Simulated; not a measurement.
# CeB6, r2SCAN: a self-consistent calculation at fixed positions

Program: an electronic-structure code (development build), plane waves with its own PAW datasets. The cell matches entry 2102953 of the Crystallography Open Database, at 1.008 times its volume per atom.

## Input

Lengths are in Å, energies in eV and positions fractional. Keys for the starting density, mixing and convergence are left out.

```yaml
crystal:
  lattice:
    - [4.15634516, 0.0, 0.0]
    - [0.0, 4.15634516, 0.0]
    - [0.0, 0.0, 4.15634516]
  symmetry: { detect: false, time_reversal: true }
  atoms:
    - { symbol: Ce, position: [0.5, 0.5, 0.5], spin: 1.0 }
    - { symbol: B, position: [0.0, 0.0, 0.3009] }
    - { symbol: B, position: [0.0, 0.0, 0.6991] }
    - { symbol: B, position: [0.3009, 0.0, 0.0] }
    - { symbol: B, position: [0.6991, 0.0, 0.0] }
    - { symbol: B, position: [0.0, 0.3009, 0.0] }
    - { symbol: B, position: [0.0, 0.6991, 0.0] }
kpoints:
  mp_grid: { grid: [4, 4, 4], shift: [0.5, 0.5, 0.5] }
magnetization:
  spin_polarized: true
scf:
  occupations: { method: fermi_dirac }
  lower_state_search: "off"
hamiltonian:
  pseudopotentials: { kind: paw }
  xc: r2scan
basis:
  ecutwfc: 500
```

## Result

- Free energy: -7533.2462 eV per cell, -1076.1780 eV per atom (its zero depends on the PAW datasets)
- Energy extrapolated to zero smearing: -7533.2188 eV per cell
- Valence electrons: 30
- k-points at the start of the run: 32
- Spin: collinear
- Total spin moment of the cell: about 1.2 μB

Electrons near each atom are the smooth valence density's integral over a sphere (radii in Å: Ce 1.40, B 1.15). The spheres may overlap, only waves up to 11 Å⁻¹ are summed, and the values aren't ionic charges. The spin moments are the program's own, from other spheres that don't overlap.

| Atom | Electrons | Spin moment, μB |
|---|---|---|
| Ce 1 | 9.29 | 1.11 |
| B 2 | 3.58 | 0.00 |
| B 3 | 3.58 | 0.00 |
| B 4 | 3.58 | 0.00 |
| B 5 | 3.58 | 0.00 |
| B 6 | 3.58 | 0.00 |
| B 7 | 3.58 | 0.00 |

Long-wave Fourier components of the smooth valence density, as its integral over the cell times exp(-iG·r), in electrons:

| h k l | d, Å | Re | Im |
|---|---|---|---|
| 0 0 1 | 4.156 | -0.10 | 0.00 |
| 0 1 0 | 4.156 | -0.10 | 0.00 |
| 1 0 0 | 4.156 | -0.10 | 0.00 |
| 0 1 1 | 2.939 | 5.41 | 0.00 |
| 0 1 -1 | 2.939 | 5.42 | 0.00 |
| 1 0 1 | 2.939 | 5.41 | 0.00 |
| 1 0 -1 | 2.939 | 5.41 | 0.00 |
| 1 1 0 | 2.939 | 5.41 | 0.00 |
| 1 -1 0 | 2.939 | 5.41 | 0.00 |
| 1 1 1 | 2.400 | -4.76 | 0.00 |
| 1 1 -1 | 2.400 | -4.76 | 0.00 |
| 1 -1 1 | 2.400 | -4.76 | 0.00 |
| 1 -1 -1 | 2.400 | -4.78 | 0.00 |
| 0 0 2 | 2.078 | 3.35 | 0.00 |

This state isn't known to be the ground state. An open f shell has many self-consistent states, and a run often ends in a higher one.
